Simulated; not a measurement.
# Bi2O4BrHo, PBE +U: a self-consistent calculation at fixed positions

Program: an electronic-structure code (development build), plane waves with its own PAW datasets. The cell is a known structure type with other elements put in, at an estimated volume. It was generated, and needn't be a real material.

## Input

Lengths are in Å, energies in eV and positions fractional. Keys for the starting density, mixing and convergence are left out.

```yaml
crystal:
  lattice:
    - [3.83941983, 0.0, 0.0]
    - [0.0, 3.83941983, 0.0]
    - [0.0, 0.0, 9.0937299]
  atoms:
    - { symbol: Bi, position: [0.5, 0.5, 0.7285] }
    - { symbol: Bi, position: [0.5, 0.5, 0.2715] }
    - { symbol: O, position: [0.5, 0.0, 0.85] }
    - { symbol: O, position: [0.0, 0.5, 0.85] }
    - { symbol: O, position: [0.5, 0.0, 0.15] }
    - { symbol: O, position: [0.0, 0.5, 0.15] }
    - { symbol: Br, position: [0.0, 0.0, 0.5] }
    - { symbol: Ho, position: [0.0, 0.0, 0.0] }
kpoints:
  mp_grid: { grid: [5, 5, 2], shift: [0.0, 0.0, 0.0] }
magnetization:
  spin_polarized: true
scf:
  occupations: { method: fermi_dirac }
hamiltonian:
  pseudopotentials: { kind: paw }
  xc: pbe
  hubbard:
    projectors: all-electron-ortho-atomic
    sites: [{ species: Ho, l: f, u_eff: 4.8 }, { species: O, l: p, u_eff: 0.0 }]
    v: [{ species: [Ho, O], l: [f, p], v: 0.96, r_cut: 2.826 }]
basis:
  ecutwfc: 420
```

## Result

- Free energy: -41170.3571 eV per cell, -5146.2946 eV per atom (its zero depends on the PAW datasets)
- Energy extrapolated to zero smearing: -41170.3570 eV per cell
- Valence electrons: 82
- k-points at the start of the run: 26 (the crystal's symmetry wasn't imposed)
- Spin: collinear
- Total spin moment of the cell: about 4.0 μB

Electrons near each atom are the smooth valence density's integral over a sphere (radii in Å: Bi 1.40, O 0.95, Br 1.40, Ho 1.40). The spheres may overlap, only waves up to 11 Å⁻¹ are summed, and the values aren't ionic charges. The spin moments are the program's own, from other spheres that don't overlap.

| Atom | Electrons | Spin moment, μB |
|---|---|---|
| Bi 1 | 12.78 | 0.00 |
| Bi 2 | 12.78 | 0.00 |
| O 3 | 5.72 | 0.01 |
| O 4 | 5.72 | 0.01 |
| O 5 | 5.72 | 0.01 |
| O 6 | 5.72 | 0.01 |
| Br 7 | 6.09 | 0.00 |
| Ho 8 | 18.90 | 3.92 |

Long-wave Fourier components of the smooth valence density, as its integral over the cell times exp(-iG·r), in electrons:

| h k l | d, Å | Re | Im |
|---|---|---|---|
| 0 0 1 | 9.094 | 23.3 | 0.00 |
| 0 0 2 | 4.547 | -5.99 | 0.00 |
| 0 1 0 | 3.839 | 0.31 | 0.00 |
| 1 0 0 | 3.839 | 0.31 | 0.00 |
| 0 1 1 | 3.537 | 13.7 | 0.00 |
| 0 1 -1 | 3.537 | 13.7 | 0.00 |
| 1 0 1 | 3.537 | 13.7 | 0.00 |
| 1 0 -1 | 3.537 | 13.7 | 0.00 |
| 0 0 3 | 3.031 | -0.44 | 0.00 |
| 0 1 2 | 2.933 | 30.8 | 0.00 |
| 0 1 -2 | 2.933 | 30.8 | 0.00 |
| 1 0 2 | 2.933 | 30.8 | 0.00 |
| 1 0 -2 | 2.933 | 30.8 | 0.00 |
| 1 1 0 | 2.715 | 11.9 | 0.00 |

This state isn't known to be the ground state. An open f shell has many self-consistent states, and a run often ends in a higher one.
